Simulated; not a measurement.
# FeCl6Rb2K, r2SCANh: a self-consistent calculation at fixed positions

Program: an electronic-structure code (development build), plane waves with its own PAW datasets. The cell is a known structure type with other elements put in, then strained and with its atoms displaced. It was generated, and needn't be a real material.

## Input

Lengths are in Å, energies in eV and positions fractional. Keys for the starting density, mixing and convergence are left out.

```yaml
crystal:
  lattice:
    - [-0.021429, 4.905562, 4.902002]
    - [4.940726, -0.022236, 4.902809]
    - [4.933648, 4.899291, -0.015159]
  atoms:
    - { symbol: Fe, position: [0.968477, 0.002815, 0.002644] }
    - { symbol: Cl, position: [0.815383, 0.219516, 0.208541] }
    - { symbol: Cl, position: [0.204676, 0.831196, 0.17812] }
    - { symbol: Cl, position: [0.231349, 0.760773, 0.783646] }
    - { symbol: Cl, position: [0.792645, 0.231205, 0.766701] }
    - { symbol: Cl, position: [0.216178, 0.183933, 0.8044] }
    - { symbol: Cl, position: [0.797029, 0.761723, 0.178971] }
    - { symbol: Rb, position: [0.275006, 0.195182, 0.283948] }
    - { symbol: Rb, position: [0.769447, 0.762607, 0.713191] }
    - { symbol: K, position: [0.542217, 0.44929, 0.508893] }
kpoints:
  mp_grid: { grid: [2, 2, 2], shift: [0, 0, 0] }
magnetization:
  spin_polarized: false
scf:
  occupations: { method: gaussian, width: 0.114 }
hamiltonian:
  pseudopotentials: { kind: paw }
  xc: r2scanh
basis:
  ecutwfc: 500
```

## Result

The hybrid ran on the mesh above. Its free energy and density were then corrected to a 3×3×3 mesh, by adding the change that an r2SCAN run showed between the two meshes.

- Free energy: -19096.5577 eV per cell, -1909.6558 eV per atom (its zero depends on the PAW datasets)
- Valence electrons: 85
- k-points at the start of the run: 8
- Spin: not polarised

Electrons near each atom are the smooth valence density's integral over a sphere (radii in Å: Fe 1.40, Cl 1.28, Rb 1.40, K 1.40). The spheres may overlap, only waves up to 11 Å⁻¹ are summed, and the values aren't ionic charges.

| Atom | Electrons |
|---|---|
| Fe 1 | 17.16 |
| Cl 2 | 6.41 |
| Cl 3 | 6.45 |
| Cl 4 | 6.31 |
| Cl 5 | 6.46 |
| Cl 6 | 6.42 |
| Cl 7 | 6.42 |
| Rb 8 | 7.45 |
| Rb 9 | 7.45 |
| K 10 | 8.00 |

Long-wave Fourier components of the smooth valence density, as its integral over the cell times exp(-iG·r), in electrons:

| h k l | d, Å | Re | Im |
|---|---|---|---|
| 0 1 0 | 5.697 | 18.0 | -2.26 |
| 1 0 0 | 5.696 | 15.8 | 4.14 |
| 0 0 1 | 5.686 | 14.2 | 1.04 |
| 1 1 1 | 5.663 | 12.3 | 2.43 |
| 0 1 1 | 4.948 | 18.9 | 0.75 |
| 1 0 1 | 4.913 | 20.4 | -0.96 |
| 1 1 0 | 4.910 | 19.9 | -1.25 |
| 1 -1 0 | 3.497 | 19.6 | -4.69 |
| 1 0 -1 | 3.490 | 21.2 | 0.53 |
| 1 2 1 | 3.480 | 19.5 | 0.36 |
| 0 1 -1 | 3.479 | 21.4 | 5.26 |
| 1 1 2 | 3.476 | 19.8 | 2.54 |
| 2 1 1 | 3.467 | 19.5 | -1.30 |
| 1 -1 -1 | 2.986 | 7.52 | 5.50 |

This state isn't known to be the ground state.
